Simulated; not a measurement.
# K2OsO2Cl4, r2SCAN: a self-consistent calculation at fixed positions

Program: an electronic-structure code (development build), plane waves with its own PAW datasets. The cell matches entry 2310430 of the Crystallography Open Database, at 1.044 times its volume per atom.

## Input

Lengths are in Å, energies in eV and positions fractional. Keys for the starting density, mixing and convergence are left out.

```yaml
crystal:
  lattice:
    - [-3.545748, 3.545748, 4.438905]
    - [3.545748, -3.545748, 4.438905]
    - [3.545748, 3.545748, -4.438905]
  atoms:
    - { symbol: K, position: [0.75, 0.25, 0.5] }
    - { symbol: K, position: [0.25, 0.75, 0.5] }
    - { symbol: Os, position: [0.0, 0.0, 0.0] }
    - { symbol: O, position: [0.1999, 0.1999, 0.0] }
    - { symbol: O, position: [0.8001, 0.8001, 0.0] }
    - { symbol: Cl, position: [0.2406, 0.2406, 0.4812] }
    - { symbol: Cl, position: [0.2406, 0.7594, 0.0] }
    - { symbol: Cl, position: [0.7594, 0.7594, 0.5188] }
    - { symbol: Cl, position: [0.7594, 0.2406, 0.0] }
kpoints:
  mp_grid: { grid: [3, 3, 4], shift: [0.0, 0.0, 0.5] }
magnetization:
  spin_polarized: false
scf:
  occupations: { method: gaussian, width: 0.0187 }
  lower_state_search: "off"
hamiltonian:
  pseudopotentials: { kind: paw }
  xc: r2scan
basis:
  ecutwfc: 500
```

## Result

- Free energy: -19961.8561 eV per cell, -2217.9840 eV per atom (its zero depends on the PAW datasets)
- Energy extrapolated to zero smearing: -19961.8561 eV per cell
- Valence electrons: 74
- k-points at the start of the run: 12
- Spin: not polarised

Electrons near each atom are the smooth valence density's integral over a sphere (radii in Å: K 1.40, Os 1.40, O 0.95, Cl 1.28). The spheres may overlap, only waves up to 11 Å⁻¹ are summed, and the values aren't ionic charges.

| Atom | Electrons |
|---|---|
| K 1 | 7.79 |
| K 2 | 7.79 |
| Os 3 | 15.57 |
| O 4 | 5.63 |
| O 5 | 5.63 |
| Cl 6 | 6.24 |
| Cl 7 | 6.24 |
| Cl 8 | 6.24 |
| Cl 9 | 6.24 |

Long-wave Fourier components of the smooth valence density, as its integral over the cell times exp(-iG·r), in electrons:

| h k l | d, Å | Re | Im |
|---|---|---|---|
| 0 1 0 | 5.541 | 17.8 | 0.00 |
| 0 1 -1 | 5.541 | 17.8 | 0.00 |
| 1 0 0 | 5.541 | 17.8 | 0.00 |
| 1 0 -1 | 5.541 | 17.8 | 0.00 |
| 0 0 1 | 5.014 | 9.58 | 0.00 |
| 1 -1 0 | 5.014 | 9.58 | 0.00 |
| 1 1 -1 | 4.439 | 10.8 | 0.00 |
| 1 -1 -1 | 3.546 | 14.3 | 0.00 |
| 1 -1 1 | 3.546 | 14.3 | 0.00 |
| 0 2 -1 | 3.324 | 13.0 | 0.00 |
| 1 1 0 | 3.324 | 13.0 | 0.00 |
| 1 1 -2 | 3.324 | 13.0 | 0.00 |
| 2 0 -1 | 3.324 | 13.0 | 0.00 |
| 0 1 1 | 2.987 | 10.6 | 0.00 |

This state isn't known to be the ground state.
